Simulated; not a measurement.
# V2B4, PBE +U with spin-orbit coupling: a self-consistent calculation at fixed positions

Program: an electronic-structure code (development build), plane waves with its own PAW datasets. The cell is a known structure type with other elements put in, at an estimated volume. It was generated, and needn't be a real material.

## Input

Lengths are in Å, energies in eV and positions fractional. Keys for the starting density, mixing and convergence are left out.

```yaml
crystal:
  lattice:
    - [1.509146, 2.613918, 0.0]
    - [-1.509146, 2.613918, 0.0]
    - [0.0, 0.0, 6.72784]
  atoms:
    - { symbol: V, position: [0.0, 0.0, 0.0], spin: 2, spin_axis: [0.0, 0.0, 1.0] }
    - { symbol: V, position: [0.0, 0.0, 0.5], spin: 2, spin_axis: [0.0, 0.0, 1.0] }
    - { symbol: B, position: [0.3333, 0.3334, 0.25] }
    - { symbol: B, position: [0.3333, 0.3334, 0.75] }
    - { symbol: B, position: [0.6666, 0.6667, 0.25] }
    - { symbol: B, position: [0.6666, 0.6667, 0.75] }
kpoints:
  mp_grid: { grid: [7, 7, 3], shift: [0.0, 0.0, 0.0] }
magnetization:
  noncollinear: true
  spin_orbit: true
scf:
  occupations: { method: fermi_dirac }
hamiltonian:
  pseudopotentials: { kind: paw_fr }
  xc: pbe
  hubbard:
    projectors: all-electron-ortho-atomic
    sites: [{ species: V, l: d, u_eff: 1.63 }]
basis:
  ecutwfc: 420
```

## Result

- Free energy: -6448.7241 eV per cell, -1074.7873 eV per atom (its zero depends on the PAW datasets)
- Energy extrapolated to zero smearing: -6448.6858 eV per cell
- Valence electrons: 38
- k-points at the start of the run: 56
- Spin: spinor wavefunctions
- Total spin moment of the cell: about (0.0, 0.0, 1.7) μB

Electrons near each atom are the smooth valence density's integral over a sphere (radii in Å: V 1.40, B 1.15). The spheres may overlap, only waves up to 11 Å⁻¹ are summed, and the values aren't ionic charges. The spin moments are the program's own, under a smooth weight round each atom that overlaps its neighbours', so an atom can show some of a neighbour's spin and they needn't add up to the total.

| Atom | Electrons | Spin moment (x, y, z), μB |
|---|---|---|
| V 1 | 12.38 | 0.00, 0.00, 0.76 |
| V 2 | 12.38 | 0.00, 0.00, 0.76 |
| B 3 | 3.36 | 0.00, 0.00, 0.03 |
| B 4 | 3.36 | 0.00, 0.00, 0.03 |
| B 5 | 3.36 | 0.00, 0.00, 0.03 |
| B 6 | 3.36 | 0.00, 0.00, 0.03 |

Eigenvalues of the Hubbard occupation matrices (spin and orbital together):

- V 1 3d: 0.20 0.28 0.28 0.33 0.34 0.35 0.35 0.41 0.42 0.83
- V 2 3d: 0.20 0.28 0.28 0.33 0.34 0.35 0.35 0.41 0.42 0.83

Long-wave Fourier components of the smooth valence density, as its integral over the cell times exp(-iG·r), in electrons:

| h k l | d, Å | Re | Im |
|---|---|---|---|
| 0 0 2 | 3.364 | 11.4 | 0.00 |
| 1 1 0 | 2.614 | 12.7 | 0.00 |
| 0 1 0 | 2.614 | 12.7 | 0.00 |
| 1 0 0 | 2.614 | 12.7 | 0.00 |
| 1 1 2 | 2.064 | 12.9 | 0.00 |
| 1 1 -2 | 2.064 | 12.9 | 0.00 |
| 0 1 2 | 2.064 | 12.9 | 0.00 |
| 0 1 -2 | 2.064 | 12.9 | 0.00 |
| 1 0 2 | 2.064 | 12.9 | 0.00 |
| 1 0 -2 | 2.064 | 12.9 | 0.00 |
| 0 0 4 | 1.682 | 9.90 | 0.00 |
| 1 2 0 | 1.509 | 7.78 | 0.00 |
| 2 1 0 | 1.509 | 7.78 | 0.00 |
| 1 -1 0 | 1.509 | 7.78 | 0.00 |

This state isn't known to be the ground state.
